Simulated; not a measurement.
# IrLa2In8, r2SCAN: a self-consistent calculation at fixed positions

Program: an electronic-structure code (development build), plane waves with its own PAW datasets. The cell is a known structure type with other elements put in, at an estimated volume. It was generated, and needn't be a real material.

## Input

Lengths are in Å, energies in eV and positions fractional. Keys for the starting density, mixing and convergence are left out.

```yaml
crystal:
  lattice:
    - [4.668921, 0.0, 0.0]
    - [0.0, 4.668921, 0.0]
    - [0.0, 0.0, 12.189573]
  atoms:
    - { symbol: Ir, position: [0.0, 0.0, 0.5] }
    - { symbol: La, position: [0.0, 0.0, 0.80602] }
    - { symbol: La, position: [0.0, 0.0, 0.19398] }
    - { symbol: In, position: [0.5, 0.0, 0.0] }
    - { symbol: In, position: [0.0, 0.5, 0.0] }
    - { symbol: In, position: [0.0, 0.5, 0.61993] }
    - { symbol: In, position: [0.5, 0.0, 0.61993] }
    - { symbol: In, position: [0.0, 0.5, 0.38007] }
    - { symbol: In, position: [0.5, 0.0, 0.38007] }
    - { symbol: In, position: [0.5, 0.5, 0.80562] }
    - { symbol: In, position: [0.5, 0.5, 0.19438] }
kpoints:
  mp_grid: { grid: [4, 4, 2], shift: [0.5, 0.5, 0.5] }
magnetization:
  spin_polarized: false
scf:
  occupations: { method: cold, width: 0.1991 }
  lower_state_search: "off"
hamiltonian:
  pseudopotentials: { kind: paw }
  xc: r2scan
basis:
  ecutwfc: 500
```

## Result

- Free energy: -69378.6621 eV per cell, -6307.1511 eV per atom (its zero depends on the PAW datasets)
- Energy extrapolated to zero smearing: -69378.6651 eV per cell
- Valence electrons: 143
- k-points at the start of the run: 3
- Spin: not polarised

Electrons near each atom are the smooth valence density's integral over a sphere (radii in Å: Ir 1.40, La 1.40, In 1.40). The spheres may overlap, only waves up to 11 Å⁻¹ are summed, and the values aren't ionic charges.

| Atom | Electrons |
|---|---|
| Ir 1 | 16.07 |
| La 2 | 8.29 |
| La 3 | 8.29 |
| In 4 | 11.47 |
| In 5 | 11.47 |
| In 6 | 11.55 |
| In 7 | 11.55 |
| In 8 | 11.55 |
| In 9 | 11.55 |
| In 10 | 11.49 |
| In 11 | 11.49 |

Long-wave Fourier components of the smooth valence density, as its integral over the cell times exp(-iG·r), in electrons:

| h k l | d, Å | Re | Im |
|---|---|---|---|
| 0 0 1 | 12.190 | -12.3 | 0.00 |
| 0 0 2 | 6.095 | 10.2 | 0.00 |
| 0 1 0 | 4.669 | 7.36 | 0.00 |
| 1 0 0 | 4.669 | 7.36 | 0.00 |
| 0 1 1 | 4.360 | -15.4 | 0.00 |
| 0 1 -1 | 4.360 | -15.4 | 0.00 |
| 1 0 1 | 4.360 | -15.4 | 0.00 |
| 1 0 -1 | 4.360 | -15.4 | 0.00 |
| 0 0 3 | 4.063 | 3.18 | 0.00 |
| 0 1 2 | 3.706 | 17.4 | 0.00 |
| 0 1 -2 | 3.706 | 17.4 | 0.00 |
| 1 0 2 | 3.706 | 17.4 | 0.00 |
| 1 0 -2 | 3.706 | 17.4 | 0.00 |
| 1 1 0 | 3.301 | -12.8 | 0.00 |

This state isn't known to be the ground state.
